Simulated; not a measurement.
# Ge4Ni4Ce4, a composed functional: a self-consistent calculation at fixed positions

Program: an electronic-structure code (development build), plane waves with its own PAW datasets. The cell is disordered. It was generated, and needn't be a real material.

## Input

Lengths are in Å, energies in eV and positions fractional. Keys for the starting density, mixing and convergence are left out.

```yaml
crystal:
  lattice:
    - [6.136976, -0.41765, 0.411762]
    - [0.435055, 5.747275, 0.944515]
    - [-0.892348, -0.833061, 6.5115]
  atoms:
    - { symbol: Ge, position: [0.22654, 0.032883, 0.845605] }
    - { symbol: Ge, position: [0.646951, 0.069507, 0.217845] }
    - { symbol: Ge, position: [0.379716, 0.443705, 0.265945] }
    - { symbol: Ge, position: [0.253679, 0.837814, 0.176636] }
    - { symbol: Ni, position: [0.540274, 0.455989, 0.956254] }
    - { symbol: Ni, position: [0.795466, 0.224395, 0.777466] }
    - { symbol: Ni, position: [0.097849, 0.311097, 0.053054] }
    - { symbol: Ni, position: [0.51068, 0.187096, 0.524217] }
    - { symbol: Ce, position: [0.840108, 0.63758, 0.321572] }
    - { symbol: Ce, position: [0.421143, 0.719298, 0.601218] }
    - { symbol: Ce, position: [0.910637, 0.69171, 0.831507] }
    - { symbol: Ce, position: [0.056548, 0.129711, 0.448823] }
kpoints:
  mp_grid: { grid: [3, 3, 3], shift: [0.5, 0.0, 0.0] }
magnetization:
  spin_polarized: false
scf:
  occupations: { method: fermi_dirac }
  lower_state_search: standard
hamiltonian:
  pseudopotentials: { kind: paw }
  xc: { exchange: r2scan, correlation: pbe }
basis:
  ecutwfc: 500
```

## Result

- Free energy: -66942.7046 eV per cell, -5578.5587 eV per atom (its zero depends on the PAW datasets)
- Energy extrapolated to zero smearing: -66942.3950 eV per cell
- Valence electrons: 176
- k-points at the start of the run: 14
- Spin: not polarised

Electrons near each atom are the smooth valence density's integral over a sphere (radii in Å: Ge 1.40, Ni 1.38, Ce 1.40). The spheres may overlap, only waves up to 11 Å⁻¹ are summed, and the values aren't ionic charges.

| Atom | Electrons |
|---|---|
| Ge 1 | 13.22 |
| Ge 2 | 12.95 |
| Ge 3 | 13.46 |
| Ge 4 | 13.14 |
| Ni 5 | 17.55 |
| Ni 6 | 17.53 |
| Ni 7 | 17.73 |
| Ni 8 | 17.73 |
| Ce 9 | 9.49 |
| Ce 10 | 9.49 |
| Ce 11 | 9.44 |
| Ce 12 | 9.49 |

Long-wave Fourier components of the smooth valence density, as its integral over the cell times exp(-iG·r), in electrons:

| h k l | d, Å | Re | Im |
|---|---|---|---|
| 0 0 1 | 6.611 | 16.3 | -5.48 |
| 1 0 0 | 6.153 | -16.3 | -6.82 |
| 0 1 0 | 5.838 | 0.58 | -35.6 |
| 1 0 -1 | 4.646 | 29.6 | -13.9 |
| 0 1 1 | 4.434 | -7.46 | 1.70 |
| 1 0 1 | 4.374 | -1.33 | -1.31 |
| 0 1 -1 | 4.320 | -25.2 | -8.80 |
| 1 1 0 | 4.277 | 19.1 | -0.42 |
| 1 -1 0 | 4.194 | -1.69 | -10.4 |
| 1 -1 -1 | 3.642 | -1.58 | 9.98 |
| 1 1 -1 | 3.629 | -10.3 | -31.3 |
| 1 1 1 | 3.555 | 24.8 | -4.58 |
| 1 -1 1 | 3.449 | 23.4 | 1.68 |
| 0 0 2 | 3.305 | -5.92 | 5.28 |

This state isn't known to be the ground state.
